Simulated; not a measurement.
# Ag, r2SCAN: a self-consistent calculation at fixed positions

Program: an electronic-structure code (development build), plane waves with its own PAW datasets. The cell matches entry 9013052 of the Crystallography Open Database, at 1.036 times its volume per atom.

## Input

Lengths are in Å, energies in eV and positions fractional. Keys for the starting density, mixing and convergence are left out.

```yaml
crystal:
  lattice:
    - [0.0, 2.10800879, 2.10800879]
    - [2.10800879, 0.0, 2.10800879]
    - [2.10800879, 2.10800879, 0.0]
  atoms:
    - { symbol: Ag, position: [0.0, 0.0, 0.0] }
kpoints:
  mp_grid: { grid: [7, 7, 7], shift: [0.0, 0.0, 0.0] }
magnetization:
  spin_polarized: false
scf:
  occupations: { method: fermi_dirac, width: 0.1017 }
  lower_state_search: "off"
hamiltonian:
  pseudopotentials: { kind: paw }
  xc: r2scan
basis:
  ecutwfc: 500
```

## Result

- Free energy: -7603.9624 eV per cell, -7603.9624 eV per atom (its zero depends on the PAW datasets)
- Energy extrapolated to zero smearing: -7603.9603 eV per cell
- Valence electrons: 19
- k-points at the start of the run: 20
- Spin: not polarised

Electrons near each atom are the smooth valence density's integral over a sphere (radii in Å: Ag 1.40). The spheres may overlap, only waves up to 11 Å⁻¹ are summed, and the values aren't ionic charges.

| Atom | Electrons |
|---|---|
| Ag 1 | 18.03 |

Long-wave Fourier components of the smooth valence density, as its integral over the cell times exp(-iG·r), in electrons:

| h k l | d, Å | Re | Im |
|---|---|---|---|
| 0 0 1 | 2.434 | 10.6 | 0.00 |
| 0 1 0 | 2.434 | 10.6 | 0.00 |
| 1 0 0 | 2.434 | 10.6 | 0.00 |
| 1 1 1 | 2.434 | 10.6 | 0.00 |
| 0 1 1 | 2.108 | 8.99 | 0.00 |
| 1 0 1 | 2.108 | 8.99 | 0.00 |
| 1 1 0 | 2.108 | 8.99 | 0.00 |
| 0 1 -1 | 1.491 | 4.99 | 0.00 |
| 1 0 -1 | 1.491 | 4.99 | 0.00 |
| 1 1 2 | 1.491 | 4.99 | 0.00 |
| 1 2 1 | 1.491 | 4.99 | 0.00 |
| 1 -1 0 | 1.491 | 4.99 | 0.00 |
| 2 1 1 | 1.491 | 4.99 | 0.00 |
| 0 1 2 | 1.271 | 3.25 | 0.00 |

This state isn't known to be the ground state.
